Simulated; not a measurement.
# Na4Zn16As12, a composed functional: a self-consistent calculation at fixed positions

Program: an electronic-structure code (development build), plane waves with its own PAW datasets. The cell is disordered. It was generated, and needn't be a real material.

## Input

Lengths are in Å, energies in eV and positions fractional. Keys for the starting density, mixing and convergence are left out.

```yaml
crystal:
  lattice:
    - [9.819267, 0.853466, 0.015542]
    - [-2.979705, 8.076911, -0.647073]
    - [-1.634077, -0.000103, 8.702583]
  atoms:
    - { symbol: Na, position: [0.223987, 0.145213, 0.577291] }
    - { symbol: Na, position: [0.221715, 0.131655, 0.132416] }
    - { symbol: Na, position: [0.630312, 0.888554, 0.052816] }
    - { symbol: Na, position: [0.021832, 0.57455, 0.63524] }
    - { symbol: Zn, position: [0.211545, 0.778363, 0.183424] }
    - { symbol: Zn, position: [0.938226, 0.804039, 0.019502] }
    - { symbol: Zn, position: [0.717919, 0.594687, 0.639422] }
    - { symbol: Zn, position: [0.41976, 0.967147, 0.780812] }
    - { symbol: Zn, position: [0.84635, 0.224562, 0.547052] }
    - { symbol: Zn, position: [0.358452, 0.425116, 0.966682] }
    - { symbol: Zn, position: [0.823273, 0.365154, 0.8285] }
    - { symbol: Zn, position: [0.253178, 0.810125, 0.500424] }
    - { symbol: Zn, position: [0.066392, 0.267492, 0.802169] }
    - { symbol: Zn, position: [0.713806, 0.729112, 0.354032] }
    - { symbol: Zn, position: [0.912174, 0.154976, 0.034335] }
    - { symbol: Zn, position: [0.493247, 0.920815, 0.333802] }
    - { symbol: Zn, position: [0.08956, 0.466934, 0.057943] }
    - { symbol: Zn, position: [0.695659, 0.558064, 0.055357] }
    - { symbol: Zn, position: [0.750613, 0.004646, 0.756824] }
    - { symbol: Zn, position: [0.005081, 0.36649, 0.331644] }
    - { symbol: As, position: [0.512501, 0.184588, 0.033132] }
    - { symbol: As, position: [0.422697, 0.599882, 0.243269] }
    - { symbol: As, position: [0.540165, 0.369311, 0.784556] }
    - { symbol: As, position: [0.563519, 0.147108, 0.575633] }
    - { symbol: As, position: [0.650948, 0.311588, 0.322334] }
    - { symbol: As, position: [0.270949, 0.699597, 0.905473] }
    - { symbol: As, position: [0.312716, 0.506, 0.665622] }
    - { symbol: As, position: [0.51869, 0.767447, 0.607573] }
    - { symbol: As, position: [0.964961, 0.671101, 0.302489] }
    - { symbol: As, position: [0.940374, 0.891744, 0.587521] }
    - { symbol: As, position: [0.463322, 0.401562, 0.475052] }
    - { symbol: As, position: [0.883454, 0.03246, 0.315953] }
kpoints:
  mp_grid: { grid: [2, 2, 2], shift: [0.0, 0.5, 0.5] }
magnetization:
  spin_polarized: false
scf:
  occupations: { method: fermi_dirac }
  lower_state_search: "off"
hamiltonian:
  pseudopotentials: { kind: paw }
  xc: { exchange: r2scan, correlation: pbesol }
basis:
  ecutwfc: 500
```

## Result

- Free energy: -117684.6019 eV per cell, -3677.6438 eV per atom (its zero depends on the PAW datasets)
- Energy extrapolated to zero smearing: -117684.4057 eV per cell
- Valence electrons: 408
- k-points at the start of the run: 4
- Spin: not polarised

Electrons near each atom are the smooth valence density's integral over a sphere (radii in Å: Na 1.40, Zn 1.40, As 1.40). The spheres may overlap, only waves up to 11 Å⁻¹ are summed, and the values aren't ionic charges.

| Atom | Electrons |
|---|---|
| Na 1 | 8.24 |
| Na 2 | 8.20 |
| Na 3 | 8.27 |
| Na 4 | 8.33 |
| Zn 5 | 11.06 |
| Zn 6 | 10.91 |
| Zn 7 | 11.01 |
| Zn 8 | 11.02 |
| Zn 9 | 11.09 |
| Zn 10 | 11.04 |
| Zn 11 | 11.02 |
| Zn 12 | 10.98 |
| Zn 13 | 11.00 |
| Zn 14 | 11.01 |
| Zn 15 | 11.03 |
| Zn 16 | 10.99 |
| Zn 17 | 11.00 |
| Zn 18 | 10.93 |
| Zn 19 | 11.01 |
| Zn 20 | 10.94 |
| As 21 | 13.86 |
| As 22 | 13.85 |
| As 23 | 13.96 |
| As 24 | 13.98 |
| As 25 | 13.80 |
| As 26 | 13.87 |
| As 27 | 13.90 |
| As 28 | 13.94 |
| As 29 | 13.84 |
| As 30 | 13.77 |
| As 31 | 13.97 |
| As 32 | 13.87 |

Long-wave Fourier components of the smooth valence density, as its integral over the cell times exp(-iG·r), in electrons:

| h k l | d, Å | Re | Im |
|---|---|---|---|
| 1 0 0 | 9.333 | -25.4 | 18.4 |
| 0 0 1 | 8.690 | -20.0 | 6.50 |
| 0 1 0 | 8.314 | -21.2 | 0.53 |
| 1 -1 0 | 7.254 | -12.0 | 16.0 |
| 1 0 -1 | 7.072 | 6.37 | 0.44 |
| 0 1 -1 | 6.199 | -35.2 | -6.75 |
| 1 -1 -1 | 5.851 | 4.60 | 6.89 |
| 0 1 1 | 5.832 | 12.3 | -13.8 |
| 1 0 1 | 5.827 | 17.9 | -36.4 |
| 1 1 0 | 5.514 | 29.6 | 25.8 |
| 1 -1 1 | 5.324 | -13.4 | 1.19 |
| 1 1 -1 | 5.018 | -6.35 | 5.93 |
| 2 0 0 | 4.667 | 33.0 | 24.5 |
| 2 -1 0 | 4.637 | 14.8 | 39.0 |

This state isn't known to be the ground state.
